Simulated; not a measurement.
# CBH3, BLYP: a self-consistent calculation at fixed positions

Program: an electronic-structure code (development build), plane waves with its own PAW datasets. The system is an isolated atom, molecule or cluster in a periodic box.

## Input

Lengths are in Å, energies in eV and positions fractional. Keys for the starting density, mixing and convergence are left out.

```yaml
crystal:
  lattice:
    - [10.664655, 0.0, 0.0]
    - [0.0, 11.572059, 0.0]
    - [0.0, 0.0, 10.603463]
  atoms:
    - { symbol: C, position: [0.49042836, 0.442473553, 0.446684285] }
    - { symbol: B, position: [0.456711971, 0.539181194, 0.519894003] }
    - { symbol: H, position: [0.416683338, 0.384009798, 0.419087999] }
    - { symbol: H, position: [0.583316662, 0.428188339, 0.427585295] }
    - { symbol: H, position: [0.430328547, 0.615990202, 0.580912001] }
kpoints:
  mp_grid: { grid: [1, 1, 1], shift: [0.0, 0.0, 0.0] }
magnetization:
  spin_polarized: false
scf:
  occupations: { method: fermi_dirac }
  lower_state_search: "off"
hamiltonian:
  pseudopotentials: { kind: paw }
  xc: blyp
basis:
  ecutwfc: 420
```

## Result

- Free energy: -454.3820 eV per cell, -90.8764 eV per atom (its zero depends on the PAW datasets)
- Energy extrapolated to zero smearing: -454.3820 eV per cell
- Valence electrons: 10
- k-points at the start of the run: 1
- Spin: not polarised

Electrons near each atom are the smooth valence density's integral over a sphere (radii in Å: C 1.06, B 1.15, H 0.66). The spheres may overlap, only waves up to 11 Å⁻¹ are summed, and the values aren't ionic charges.

| Atom | Electrons |
|---|---|
| C 1 | 4.49 |
| B 2 | 3.24 |
| H 3 | 0.86 |
| H 4 | 0.93 |
| H 5 | 0.82 |

Long-wave Fourier components of the smooth valence density, as its integral over the cell times exp(-iG·r), in electrons:

| h k l | d, Å | Re | Im |
|---|---|---|---|
| 0 1 0 | 11.572 | -8.68 | -1.15 |
| 1 0 0 | 10.665 | -9.13 | -1.38 |
| 0 0 1 | 10.604 | -8.89 | -1.37 |
| 1 1 0 | 7.842 | 8.22 | 2.19 |
| 1 -1 0 | 7.842 | 7.69 | 0.05 |
| 0 1 1 | 7.818 | 6.53 | 2.24 |
| 0 1 -1 | 7.818 | 8.95 | -0.22 |
| 1 0 1 | 7.519 | 8.31 | 2.49 |
| 1 0 -1 | 7.519 | 7.97 | -0.05 |
| 1 1 1 | 6.305 | -6.41 | -2.86 |
| 1 1 -1 | 6.305 | -8.29 | -1.01 |
| 1 -1 1 | 6.305 | -8.10 | -1.40 |
| 1 -1 -1 | 6.305 | -5.64 | 1.31 |
| 0 2 0 | 5.786 | 5.48 | 1.93 |

This state isn't known to be the ground state.
